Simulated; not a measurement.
# Li2Cr2Na2, PBE0: a self-consistent calculation at fixed positions

Program: an electronic-structure code (development build), plane waves with its own PAW datasets. The cell is a known structure type with other elements put in, at an estimated volume. It was generated, and needn't be a real material.

## Input

Lengths are in Å, energies in eV and positions fractional. Keys for the starting density, mixing and convergence are left out.

```yaml
crystal:
  lattice:
    - [3.929926, 0.0, 0.0]
    - [0.0, 3.929926, 0.0]
    - [0.0, 0.0, 6.61248]
  atoms:
    - { symbol: Li, position: [0.0, 0.5, 0.213] }
    - { symbol: Li, position: [0.5, 0.0, 0.787] }
    - { symbol: Cr, position: [0.0, 0.0, 0.0], spin: 2.1 }
    - { symbol: Cr, position: [0.5, 0.5, 0.0], spin: 2.1 }
    - { symbol: Na, position: [0.0, 0.5, 0.64] }
    - { symbol: Na, position: [0.5, 0.0, 0.36] }
  symmetry: { detect: false, time_reversal: true }
kpoints:
  mp_grid: { grid: [3, 3, 2], shift: [0, 0, 0] }
magnetization:
  spin_polarized: true
scf:
  occupations: { method: fermi_dirac }
hamiltonian:
  pseudopotentials: { kind: paw }
  xc: pbe0
basis:
  ecutwfc: 420
```

## Result

The hybrid ran on the mesh above. Its free energy and density were then corrected to a 5×5×3 mesh, by adding the change that a PBE run showed between the two meshes.

- Free energy: -10133.4794 eV per cell, -1688.9132 eV per atom (its zero depends on the PAW datasets)
- Valence electrons: 52
- k-points at the start of the run: 10
- Spin: collinear
- Total spin moment of the cell: about 0.3 μB

Electrons near each atom are the smooth valence density's integral over a sphere (radii in Å: Li 1.40, Cr 1.40, Na 1.40). The spheres may overlap, only waves up to 11 Å⁻¹ are summed, and the values aren't ionic charges. The spin moments are the program's own, from other spheres that don't overlap.

| Atom | Electrons | Spin moment, μB |
|---|---|---|
| Li 1 | 3.12 | 0.02 |
| Li 2 | 3.12 | 0.01 |
| Cr 3 | 13.21 | 3.68 |
| Cr 4 | 13.21 | -3.58 |
| Na 5 | 8.43 | 0.00 |
| Na 6 | 8.43 | 0.01 |

Long-wave Fourier components of the smooth valence density, as its integral over the cell times exp(-iG·r), in electrons:

| h k l | d, Å | Re | Im |
|---|---|---|---|
| 0 0 1 | 6.612 | 16.3 | 0.01 |
| 0 1 1 | 3.378 | -0.02 | -6.96 |
| 0 1 -1 | 3.378 | -0.02 | 6.96 |
| 1 0 1 | 3.378 | 0.00 | 6.95 |
| 1 0 -1 | 3.378 | 0.00 | -6.95 |
| 0 0 2 | 3.306 | 13.8 | -0.02 |
| 1 1 0 | 2.779 | 1.43 | 0.00 |
| 1 -1 0 | 2.779 | 1.43 | 0.00 |
| 1 1 1 | 2.562 | 23.8 | 0.00 |
| 1 1 -1 | 2.562 | 23.8 | 0.00 |
| 1 -1 1 | 2.562 | 23.8 | 0.00 |
| 1 -1 -1 | 2.562 | 23.8 | 0.00 |
| 0 1 2 | 2.530 | 0.00 | 13.7 |
| 0 1 -2 | 2.530 | 0.00 | -13.7 |

This state isn't known to be the ground state.
